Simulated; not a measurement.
# Bi2O4Br2Sr2, r2SCAN: a self-consistent calculation at fixed positions

Program: an electronic-structure code (development build), plane waves with its own PAW datasets. The cell is strained, with displaced atoms. It was generated, and needn't be a real material.

## Input

Lengths are in Å, energies in eV and positions fractional. Keys for the starting density, mixing and convergence are left out.

```yaml
crystal:
  lattice:
    - [5.666486, -0.000123, 0.000359]
    - [2.83338, -6.298738, -0.000249]
    - [-0.000351, -0.000377, -5.549006]
  atoms:
    - { symbol: Bi, position: [0.082513, 0.839416, 0.750337] }
    - { symbol: Bi, position: [0.912388, 0.165324, 0.237584] }
    - { symbol: O, position: [0.248724, 0.993182, 0.996993] }
    - { symbol: O, position: [0.763645, 0.99791, 0.507576] }
    - { symbol: O, position: [0.753884, 0.998337, 0.002917] }
    - { symbol: O, position: [0.251328, 0.001361, 0.500938] }
    - { symbol: Br, position: [0.745852, 0.502718, 0.752507] }
    - { symbol: Br, position: [0.253904, 0.487893, 0.249158] }
    - { symbol: Sr, position: [0.406264, 0.20779, 0.745382] }
    - { symbol: Sr, position: [0.59328, 0.794674, 0.236899] }
kpoints:
  mp_grid: { grid: [4, 3, 3], shift: [0.5, 0.0, 0.5] }
magnetization:
  spin_polarized: false
scf:
  occupations: { method: fermi_dirac }
  lower_state_search: "off"
hamiltonian:
  pseudopotentials: { kind: paw }
  xc: r2scan
basis:
  ecutwfc: 500
```

## Result

- Free energy: -39802.9173 eV per cell, -3980.2917 eV per atom (its zero depends on the PAW datasets)
- Energy extrapolated to zero smearing: -39802.9173 eV per cell
- Valence electrons: 88
- k-points at the start of the run: 18
- Spin: not polarised

Electrons near each atom are the smooth valence density's integral over a sphere (radii in Å: Bi 1.40, O 0.95, Br 1.40, Sr 1.40). The spheres may overlap, only waves up to 11 Å⁻¹ are summed, and the values aren't ionic charges.

| Atom | Electrons |
|---|---|
| Bi 1 | 12.83 |
| Bi 2 | 12.75 |
| O 3 | 5.75 |
| O 4 | 5.73 |
| O 5 | 5.75 |
| O 6 | 5.71 |
| Br 7 | 6.14 |
| Br 8 | 6.14 |
| Sr 9 | 8.16 |
| Sr 10 | 8.18 |

Long-wave Fourier components of the smooth valence density, as the integral over the cell of the density times exp(-iG·r), in electrons:

| h k l | d, Å | Re | Im |
|---|---|---|---|
| 0 1 0 | 6.299 | 28.7 | -0.22 |
| 0 0 1 | 5.549 | 1.44 | 0.38 |
| 1 1 0 | 5.168 | 9.69 | 0.07 |
| 1 0 0 | 5.168 | 8.00 | 0.24 |
| 0 1 1 | 4.164 | -5.35 | 0.73 |
| 0 1 -1 | 4.163 | 6.10 | -0.18 |
| 1 0 -1 | 3.782 | -7.99 | 0.63 |
| 1 1 -1 | 3.782 | 9.08 | -1.10 |
| 1 1 1 | 3.782 | -8.12 | -0.44 |
| 1 0 1 | 3.781 | 8.29 | 1.01 |
| 1 2 0 | 3.374 | 6.34 | -0.04 |
| 1 -1 0 | 3.374 | 4.23 | -0.02 |
| 0 2 0 | 3.149 | 8.87 | 1.28 |
| 1 -1 -1 | 2.883 | -29.2 | 0.64 |

This state isn't known to be the ground state.
